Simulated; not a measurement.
# P2Y, r2SCAN: a self-consistent calculation at fixed positions

Program: an electronic-structure code (development build), plane waves with its own PAW datasets. The cell is a known structure type with other elements put in, at an estimated volume. It was generated, and needn't be a real material.

## Input

Lengths are in Å, energies in eV and positions fractional. Keys for the starting density, mixing and convergence are left out.

```yaml
crystal:
  lattice:
    - [4.231185, 0.0, 0.0]
    - [-2.115593, 3.664315, 0.0]
    - [0.0, 0.0, 4.124829]
  atoms:
    - { symbol: P, position: [0.3333, 0.6667, 0.5] }
    - { symbol: P, position: [0.6666, 0.3333, 0.5] }
    - { symbol: "Y", position: [0.0, 0.0, 0.0] }
kpoints:
  mp_grid: { grid: [5, 5, 5], shift: [0.0, 0.0, 0.5] }
magnetization:
  spin_polarized: false
scf:
  occupations: { method: fermi_dirac }
  lower_state_search: "off"
hamiltonian:
  pseudopotentials: { kind: paw }
  xc: r2scan
basis:
  ecutwfc: 500
```

## Result

- Free energy: -5380.1667 eV per cell, -1793.3889 eV per atom (its zero depends on the PAW datasets)
- Energy extrapolated to zero smearing: -5380.1502 eV per cell
- Valence electrons: 21
- k-points at the start of the run: 27
- Spin: not polarised

Electrons near each atom are the smooth valence density's integral over a sphere (radii in Å: P 1.39, Y 1.40). The spheres may overlap, only waves up to 11 Å⁻¹ are summed, and the values aren't ionic charges.

| Atom | Electrons |
|---|---|
| P 1 | 4.56 |
| P 2 | 4.56 |
| Y 3 | 8.69 |

Long-wave Fourier components of the smooth valence density, as its integral over the cell times exp(-iG·r), in electrons:

| h k l | d, Å | Re | Im |
|---|---|---|---|
| 0 0 1 | 4.125 | 1.07 | 0.00 |
| 0 1 0 | 3.664 | 3.81 | 0.00 |
| 1 -1 0 | 3.664 | 3.81 | 0.00 |
| 1 0 0 | 3.664 | 3.81 | 0.00 |
| 0 1 1 | 2.740 | 5.99 | 0.00 |
| 0 1 -1 | 2.740 | 5.99 | 0.00 |
| 1 -1 1 | 2.740 | 5.99 | 0.00 |
| 1 -1 -1 | 2.740 | 5.99 | 0.00 |
| 1 0 1 | 2.740 | 5.99 | 0.00 |
| 1 0 -1 | 2.740 | 5.99 | 0.00 |
| 1 1 0 | 2.116 | 4.18 | 0.00 |
| 1 -2 0 | 2.116 | 4.18 | 0.00 |
| 2 -1 0 | 2.116 | 4.18 | 0.00 |
| 0 0 2 | 2.062 | 3.52 | 0.00 |

This state isn't known to be the ground state.
